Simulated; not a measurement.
# Ba2Ti2O6, PBE +U: a self-consistent calculation at fixed positions

Program: an electronic-structure code (development build), plane waves with its own PAW datasets. The cell matches entry 9015616 of the Crystallography Open Database, at 1.048 times its volume per atom.

## Input

Lengths are in Å, energies in eV and positions fractional. Keys for the starting density, mixing and convergence are left out.

```yaml
crystal:
  lattice:
    - [4.07790974, 4.06674607, 0.0]
    - [0.02228671, 4.07785895, 4.06673591]
    - [4.07790974, 0.01111288, 4.06673591]
  atoms:
    - { symbol: Ba, position: [0.0, 0.0, 0.0] }
    - { symbol: Ba, position: [0.5, 0.5, 0.5] }
    - { symbol: Ti, position: [0.24235, 0.24235, 0.24235] }
    - { symbol: Ti, position: [0.74235, 0.74235, 0.74235] }
    - { symbol: O, position: [0.49965, 0.00915, 0.00915] }
    - { symbol: O, position: [0.99965, 0.50915, 0.50915] }
    - { symbol: O, position: [0.00915, 0.49965, 0.00915] }
    - { symbol: O, position: [0.50915, 0.99965, 0.50915] }
    - { symbol: O, position: [0.00915, 0.00915, 0.49965] }
    - { symbol: O, position: [0.50915, 0.50915, 0.99965] }
kpoints:
  mp_grid: { grid: [4, 4, 4], shift: [0.5, 0.5, 0.5] }
magnetization:
  spin_polarized: false
scf:
  occupations: { method: fermi_dirac }
hamiltonian:
  pseudopotentials: { kind: paw }
  xc: pbe
  hubbard:
    projectors: all-electron-ortho-atomic
    sites: [{ species: Ti, l: d, u_eff: 4.48 }]
basis:
  ecutwfc: 420
```

## Result

- Free energy: -20311.4247 eV per cell, -2031.1425 eV per atom (its zero depends on the PAW datasets)
- Energy extrapolated to zero smearing: -20311.4247 eV per cell
- Valence electrons: 80
- k-points at the start of the run: 10
- Spin: not polarised

Electrons near each atom are the smooth valence density's integral over a sphere (radii in Å: Ba 1.40, Ti 1.40, O 0.95). The spheres may overlap, only waves up to 11 Å⁻¹ are summed, and the values aren't ionic charges.

| Atom | Electrons |
|---|---|
| Ba 1 | 7.42 |
| Ba 2 | 7.42 |
| Ti 3 | 11.59 |
| Ti 4 | 11.59 |
| O 5 | 5.71 |
| O 6 | 5.71 |
| O 7 | 5.71 |
| O 8 | 5.71 |
| O 9 | 5.71 |
| O 10 | 5.71 |

Eigenvalues of the Hubbard occupation matrices (for one spin):

- Ti 3 3d: 0.17 0.18 0.18 0.28 0.28
- Ti 4 3d: 0.17 0.18 0.18 0.28 0.28

Long-wave Fourier components of the smooth valence density, as its integral over the cell times exp(-iG·r), in electrons:

| h k l | d, Å | Re | Im |
|---|---|---|---|
| 1 1 0 | 4.067 | -16.9 | -1.75 |
| 1 0 1 | 4.067 | -16.9 | -1.75 |
| 0 1 1 | 4.067 | -16.9 | -1.75 |
| 1 2 1 | 2.880 | 11.2 | 4.76 |
| 2 1 1 | 2.880 | 11.2 | 4.76 |
| 1 1 2 | 2.880 | 11.2 | 4.76 |
| 0 1 -1 | 2.872 | 11.2 | 0.00 |
| 1 0 -1 | 2.872 | 11.2 | 0.00 |
| 1 -1 0 | 2.872 | 11.2 | 0.00 |
| 2 2 2 | 2.354 | 14.5 | -8.40 |
| 0 0 2 | 2.346 | 14.5 | -2.81 |
| 0 2 0 | 2.346 | 14.5 | -2.81 |
| 2 0 0 | 2.346 | 14.5 | -2.81 |
| 2 2 0 | 2.033 | 30.0 | -0.99 |

This state isn't known to be the ground state.
